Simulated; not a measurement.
# O6Sr2CuTe, PBE: a self-consistent calculation at fixed positions

Program: an electronic-structure code (development build), plane waves with its own PAW datasets. The cell is a slab in vacuum. It was generated, and needn't be a real material.

## Input

Lengths are in Å, energies in eV and positions fractional. Keys for the starting density, mixing and convergence are left out.

```yaml
crystal:
  lattice:
    - [5.315531, 0.0, 0.0]
    - [-2.767869, 4.97715, 0.0]
    - [0.0, 0.0, 20.22514433]
  atoms:
    - { symbol: O, position: [0.23521, 0.258742, 0.40557901] }
    - { symbol: O, position: [0.476486, 0.570631, 0.51349795] }
    - { symbol: O, position: [0.952486, 0.514609, 0.49628056] }
    - { symbol: O, position: [0.017678, 0.811567, 0.60821171] }
    - { symbol: O, position: [0.442086, 0.068322, 0.50250469] }
    - { symbol: O, position: [0.720857, 0.690986, 0.40042681] }
    - { symbol: Sr, position: [0.892742, 0.013096, 0.50783667] }
    - { symbol: Sr, position: [0.257988, 0.750619, 0.39178829] }
    - { symbol: Cu, position: [0.257173, 0.662109, 0.56555927] }
    - { symbol: Te, position: [0.606723, 0.397205, 0.44831042] }
kpoints:
  mp_grid: { grid: [4, 4, 1], shift: [0.0, 0.0, 0.0] }
magnetization:
  spin_polarized: false
scf:
  occupations: { method: fermi_dirac }
hamiltonian:
  pseudopotentials: { kind: paw }
  xc: pbe
basis:
  ecutwfc: 420
efield:
  axis: 3
  dipole_correction: true
```

## Result

- Free energy: -24094.6335 eV per cell, -2409.4634 eV per atom (its zero depends on the PAW datasets)
- Energy extrapolated to zero smearing: -24094.5230 eV per cell
- Valence electrons: 91
- k-points at the start of the run: 10
- Spin: not polarised

Electrons near each atom are the smooth valence density's integral over a sphere (radii in Å: O 0.95, Sr 1.40, Cu 1.40, Te 1.40). The spheres may overlap, only waves up to 11 Å⁻¹ are summed, and the values aren't ionic charges.

| Atom | Electrons |
|---|---|
| O 1 | 5.65 |
| O 2 | 5.76 |
| O 3 | 5.73 |
| O 4 | 5.34 |
| O 5 | 5.64 |
| O 6 | 5.82 |
| Sr 7 | 8.08 |
| Sr 8 | 7.99 |
| Cu 9 | 18.72 |
| Te 10 | 15.45 |

Long-wave Fourier components of the smooth valence density, as its integral over the cell times exp(-iG·r), in electrons:

| h k l | d, Å | Re | Im |
|---|---|---|---|
| 0 0 1 | 20.225 | -81.9 | -5.62 |
| 0 0 2 | 10.113 | 58.4 | 7.97 |
| 0 0 3 | 6.742 | -29.6 | -5.74 |
| 0 0 4 | 5.056 | 5.31 | 0.22 |
| 0 1 0 | 4.977 | -17.4 | 18.5 |
| 0 1 1 | 4.833 | 8.86 | -12.6 |
| 0 1 -1 | 4.833 | 23.2 | -17.3 |
| 1 -1 0 | 4.732 | -4.30 | -5.90 |
| 1 0 0 | 4.646 | -5.60 | -13.4 |
| 1 -1 1 | 4.607 | -0.28 | -2.15 |
| 1 -1 -1 | 4.607 | 8.75 | 11.8 |
| 1 0 1 | 4.528 | 11.2 | 17.0 |
| 1 0 -1 | 4.528 | 0.82 | 4.72 |
| 0 1 2 | 4.466 | 1.21 | 2.15 |

This state isn't known to be the ground state.
